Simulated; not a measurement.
# Se2Br2, PBE with spin-orbit coupling: a self-consistent calculation at fixed positions

Program: an electronic-structure code (development build), plane waves with its own PAW datasets. The cell is a known structure type with other elements put in, at an estimated volume. It was generated, and needn't be a real material.

## Input

Lengths are in Å, energies in eV and positions fractional. Keys for the starting density, mixing and convergence are left out.

```yaml
crystal:
  lattice:
    - [2.087247, 3.615214, 0.0]
    - [-2.087247, 3.615214, 0.0]
    - [0.0, 0.0, 6.829745]
  atoms:
    - { symbol: Se, position: [0.0, 0.0, 0.0] }
    - { symbol: Se, position: [0.0, 0.0, 0.5] }
    - { symbol: Br, position: [0.3333, 0.3334, 0.25] }
    - { symbol: Br, position: [0.6666, 0.6667, 0.75] }
kpoints:
  mp_grid: { grid: [5, 5, 3], shift: [0.0, 0.0, 0.5] }
magnetization:
  noncollinear: true
  spin_orbit: true
scf:
  occupations: { method: fermi_dirac }
hamiltonian:
  pseudopotentials: { kind: paw_fr }
  xc: pbe
basis:
  ecutwfc: 420
```

## Result

- Free energy: -16502.9603 eV per cell, -4125.7401 eV per atom (its zero depends on the PAW datasets)
- Energy extrapolated to zero smearing: -16502.8789 eV per cell
- Valence electrons: 46
- k-points at the start of the run: 18
- Spin: spinor wavefunctions, with every site's spin moment under 0.01 μB

Electrons near each atom are the smooth valence density's integral over a sphere (radii in Å: Se 1.40, Br 1.40). The spheres may overlap, only waves up to 11 Å⁻¹ are summed, and the values aren't ionic charges.

| Atom | Electrons |
|---|---|
| Se 1 | 14.63 |
| Se 2 | 14.63 |
| Br 3 | 5.87 |
| Br 4 | 5.87 |

Long-wave Fourier components of the smooth valence density, as its integral over the cell times exp(-iG·r), in electrons:

| h k l | d, Å | Re | Im |
|---|---|---|---|
| 1 0 0 | 3.615 | 20.3 | 0.00 |
| 0 1 0 | 3.615 | 20.3 | 0.00 |
| 1 1 0 | 3.615 | 20.3 | 0.00 |
| 0 0 2 | 3.415 | 16.5 | 0.00 |
| 1 0 1 | 3.195 | -5.36 | 0.00 |
| 1 0 -1 | 3.195 | 5.36 | 0.00 |
| 0 1 1 | 3.195 | -5.36 | 0.00 |
| 0 1 -1 | 3.195 | 5.36 | 0.00 |
| 1 1 1 | 3.195 | 5.36 | 0.00 |
| 1 1 -1 | 3.195 | -5.36 | 0.00 |
| 0 1 2 | 2.482 | 20.6 | 0.00 |
| 0 1 -2 | 2.482 | 20.6 | 0.00 |
| 1 0 2 | 2.482 | 20.6 | 0.00 |
| 1 0 -2 | 2.482 | 20.6 | 0.00 |

This state isn't known to be the ground state.
